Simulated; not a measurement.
# Ni2Rh2S4, r2SCAN with spin-orbit coupling: a self-consistent calculation at fixed positions

Program: an electronic-structure code (development build), plane waves with its own PAW datasets. The cell is a known structure type with other elements put in, then strained and with its atoms displaced. It was generated, and needn't be a real material.

## Input

Lengths are in Å, energies in eV and positions fractional. Keys for the starting density, mixing and convergence are left out.

```yaml
crystal:
  lattice:
    - [0.033174, 5.160425, -0.017828]
    - [5.320585, 0.033174, -0.013504]
    - [2.690189, 2.614371, -5.147207]
  atoms:
    - { symbol: Ni, position: [0.986705, 0.998873, 0.00182], spin: 2, spin_axis: [0.00643, 0.99997, -0.00345] }
    - { symbol: Ni, position: [0.786824, 0.22938, 0.485021], spin: 2, spin_axis: [0.00643, 0.99997, -0.00345] }
    - { symbol: Rh, position: [0.503572, 0.480519, 0.984587], spin: 1, spin_axis: [0.00643, 0.99997, -0.00345] }
    - { symbol: Rh, position: [0.231191, 0.713566, 0.503677], spin: 1, spin_axis: [0.00643, 0.99997, -0.00345] }
    - { symbol: S, position: [0.365026, 0.373006, 0.787117] }
    - { symbol: S, position: [0.598609, 0.158556, 0.267082] }
    - { symbol: S, position: [0.908275, 0.873331, 0.730672] }
    - { symbol: S, position: [0.193972, 0.666294, 0.242458] }
kpoints:
  mp_grid: { grid: [4, 4, 4], shift: [0.0, 0.5, 0.5] }
magnetization:
  noncollinear: true
  spin_orbit: true
scf:
  occupations: { method: fermi_dirac }
hamiltonian:
  pseudopotentials: { kind: paw_fr }
  xc: r2scan
basis:
  ecutwfc: 500
```

## Result

- Free energy: -28125.7477 eV per cell, -3515.7185 eV per atom (its zero depends on the PAW datasets)
- Energy extrapolated to zero smearing: -28125.6339 eV per cell
- Valence electrons: 94
- k-points at the start of the run: 64
- Spin: spinor wavefunctions
- Total spin moment of the cell: about (0.0, 0.6, 0.0) μB

Electrons near each atom are the smooth valence density's integral over a sphere (radii in Å: Ni 1.38, Rh 1.40, S 1.32). The spheres may overlap, only waves up to 11 Å⁻¹ are summed, and the values aren't ionic charges. The spin moments are the program's own, under a smooth weight round each atom that overlaps its neighbours', so an atom can show some of a neighbour's spin and they needn't add up to the total.

| Atom | Electrons | Spin moment (x, y, z), μB |
|---|---|---|
| Ni 1 | 17.54 | 0.00, 0.55, 0.00 |
| Ni 2 | 17.66 | 0.00, 0.02, 0.00 |
| Rh 3 | 16.98 | 0.00, -0.03, 0.00 |
| Rh 4 | 17.07 | 0.00, 0.00, 0.00 |
| S 5 | 6.02 | 0.00, 0.02, 0.00 |
| S 6 | 5.69 | 0.00, 0.02, 0.00 |
| S 7 | 5.73 | 0.00, 0.00, 0.00 |
| S 8 | 6.25 | 0.00, 0.01, 0.00 |

Long-wave Fourier components of the smooth valence density, as its integral over the cell times exp(-iG·r), in electrons:

| h k l | d, Å | Re | Im |
|---|---|---|---|
| 0 0 1 | 5.131 | 0.21 | -0.11 |
| 0 1 1 | 4.733 | 0.28 | -1.82 |
| 0 1 0 | 4.713 | 1.23 | -3.76 |
| 1 0 1 | 4.623 | -2.81 | -0.56 |
| 1 0 0 | 4.598 | 6.01 | 0.98 |
| 1 1 1 | 3.728 | -0.34 | -2.09 |
| 1 -1 0 | 3.681 | 1.04 | 4.68 |
| 1 1 2 | 3.028 | 44.7 | -1.20 |
| 1 1 0 | 3.004 | 49.8 | 14.3 |
| 1 -1 1 | 2.993 | 48.2 | 5.48 |
| 1 -1 -1 | 2.989 | 47.1 | -17.9 |
| 0 1 2 | 2.884 | 7.35 | -6.97 |
| 0 1 -1 | 2.871 | 4.27 | 3.03 |
| 1 0 2 | 2.860 | 5.69 | 1.63 |

This state isn't known to be the ground state.
